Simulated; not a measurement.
# F2LiSe2Cu2, r2SCAN: a self-consistent calculation at fixed positions

Program: an electronic-structure code (development build), plane waves with its own PAW datasets. The cell is a crystal's, with a point defect. It was generated, and needn't be a real material.

## Input

Lengths are in Å, energies in eV and positions fractional. Keys for the starting density, mixing and convergence are left out.

```yaml
crystal:
  lattice:
    - [3.693286, 0.005873, 0.005308]
    - [0.005873, 3.702142, 0.001617]
    - [0.011552, 0.003519, 8.081879]
  atoms:
    - { symbol: F, position: [0.281411, 0.737313, 0.484538] }
    - { symbol: F, position: [0.741327, 0.235883, 0.511599] }
    - { symbol: Li, position: [0.727441, 0.756214, 0.836327] }
    - { symbol: Se, position: [0.2652, 0.252784, 0.66263] }
    - { symbol: Se, position: [0.721468, 0.743054, 0.317562] }
    - { symbol: Cu, position: [0.284819, 0.743925, 0.01086] }
    - { symbol: Cu, position: [0.715838, 0.281351, 0.009363] }
kpoints:
  mp_grid: { grid: [5, 5, 3], shift: [0.0, 0.5, 0.5] }
magnetization:
  spin_polarized: false
scf:
  occupations: { method: gaussian, width: 0.1286 }
  lower_state_search: "off"
hamiltonian:
  pseudopotentials: { kind: paw }
  xc: r2scan
total_charge: -1
basis:
  ecutwfc: 500
```

## Result

- Free energy: -26028.4552 eV per cell, -3718.3507 eV per atom (its zero depends on the PAW datasets)
- Energy extrapolated to zero smearing: -26028.4395 eV per cell
- Valence electrons: 88
- k-points at the start of the run: 38
- Spin: not polarised

Electrons near each atom are the smooth valence density's integral over a sphere (radii in Å: F 0.96, Li 1.40, Se 1.40, Cu 1.40). The spheres may overlap, only waves up to 11 Å⁻¹ are summed, and the values aren't ionic charges.

| Atom | Electrons |
|---|---|
| F 1 | 6.71 |
| F 2 | 6.72 |
| Li 3 | 3.19 |
| Se 4 | 14.82 |
| Se 5 | 14.75 |
| Cu 6 | 18.44 |
| Cu 7 | 18.44 |

Long-wave Fourier components of the smooth valence density, as its integral over the cell times exp(-iG·r), in electrons:

| h k l | d, Å | Re | Im |
|---|---|---|---|
| 0 0 1 | 8.082 | 10.3 | -1.03 |
| 0 0 2 | 4.041 | 28.9 | -3.58 |
| 0 1 0 | 3.702 | -4.33 | 2.30 |
| 1 0 0 | 3.693 | -11.9 | 2.00 |
| 0 1 1 | 3.367 | 16.5 | 3.25 |
| 0 1 -1 | 3.365 | -23.1 | 1.96 |
| 1 0 1 | 3.363 | 13.6 | 3.44 |
| 1 0 -1 | 3.356 | -21.4 | 1.07 |
| 0 1 2 | 2.731 | -22.3 | -2.48 |
| 1 0 2 | 2.730 | -21.9 | -2.59 |
| 0 1 -2 | 2.729 | 16.6 | -2.70 |
| 1 0 -2 | 2.722 | 11.1 | -2.43 |
| 0 0 3 | 2.694 | 35.2 | -1.67 |
| 1 1 0 | 2.619 | 16.0 | -3.34 |

This state isn't known to be the ground state.
